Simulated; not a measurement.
# Ir2Eu4Ga6, r2SCAN: a self-consistent calculation at fixed positions

Program: an electronic-structure code (development build), plane waves with its own PAW datasets. The cell is a slab in vacuum. It was generated, and needn't be a real material.

## Input

Lengths are in Å, energies in eV and positions fractional. Keys for the starting density, mixing and convergence are left out.

```yaml
crystal:
  lattice:
    - [5.632525, 0.0, 0.0]
    - [-0.111563, -8.599994, 0.0]
    - [0.0, 0.0, 20.41061035]
  atoms:
    - { symbol: Ir, position: [0.720317, 0.999483, 0.50676186] }
    - { symbol: Ir, position: [0.720866, 0.520759, 0.50564378] }
    - { symbol: Eu, position: [0.195333, 0.556366, 0.58354994] }
    - { symbol: Eu, position: [0.243381, 0.049102, 0.41645007] }
    - { symbol: Eu, position: [0.226367, 0.971817, 0.58203516] }
    - { symbol: Eu, position: [0.228128, 0.441006, 0.42674335] }
    - { symbol: Ga, position: [0.954229, 0.254612, 0.54428512] }
    - { symbol: Ga, position: [0.722549, 0.770422, 0.57498115] }
    - { symbol: Ga, position: [0.481521, 0.258629, 0.53243663] }
    - { symbol: Ga, position: [0.508948, 0.754221, 0.47068641] }
    - { symbol: Ga, position: [0.755809, 0.253699, 0.42634981] }
    - { symbol: Ga, position: [0.977409, 0.751548, 0.46334309] }
kpoints:
  mp_grid: { grid: [3, 2, 1], shift: [0.5, 0.5, 0.0] }
magnetization:
  spin_polarized: false
scf:
  occupations: { method: fermi_dirac, width: 0.1058 }
hamiltonian:
  pseudopotentials: { kind: paw }
  xc: r2scan
efield:
  axis: 3
  dipole_correction: true
  amplitude: -0.241
basis:
  ecutwfc: 500
```

## Result

- Free energy: -81732.5245 eV per cell, -6811.0437 eV per atom (its zero depends on the PAW datasets)
- Energy extrapolated to zero smearing: -81732.1573 eV per cell
- Valence electrons: 180
- k-points at the start of the run: 3
- Spin: not polarised

Electrons near each atom are the smooth valence density's integral over a sphere (radii in Å: Ir 1.40, Eu 1.40, Ga 1.40). The spheres may overlap, only waves up to 11 Å⁻¹ are summed, and the values aren't ionic charges.

| Atom | Electrons |
|---|---|
| Ir 1 | 16.03 |
| Ir 2 | 16.00 |
| Eu 3 | 14.72 |
| Eu 4 | 14.72 |
| Eu 5 | 14.72 |
| Eu 6 | 14.75 |
| Ga 7 | 12.11 |
| Ga 8 | 12.27 |
| Ga 9 | 12.15 |
| Ga 10 | 12.32 |
| Ga 11 | 12.00 |
| Ga 12 | 12.11 |

Long-wave Fourier components of the smooth valence density, as its integral over the cell times exp(-iG·r), in electrons:

| h k l | d, Å | Re | Im |
|---|---|---|---|
| 0 0 1 | 20.411 | -165 | 3.18 |
| 0 0 2 | 10.205 | 126 | -5.23 |
| 0 1 0 | 8.600 | 1.86 | -0.20 |
| 0 1 1 | 7.925 | -10.2 | -0.15 |
| 0 1 -1 | 7.925 | 7.74 | -0.03 |
| 0 0 3 | 6.803 | -75.1 | 5.71 |
| 0 1 2 | 6.576 | 12.9 | 0.63 |
| 0 1 -2 | 6.576 | -13.7 | 1.24 |
| 1 0 0 | 5.632 | 1.89 | 1.69 |
| 1 0 1 | 5.429 | -1.56 | -4.57 |
| 1 0 -1 | 5.429 | 0.41 | -6.76 |
| 0 1 3 | 5.336 | -8.30 | -0.96 |
| 0 1 -3 | 5.336 | 12.6 | -3.50 |
| 0 0 4 | 5.103 | 25.7 | -4.86 |

This state isn't known to be the ground state.
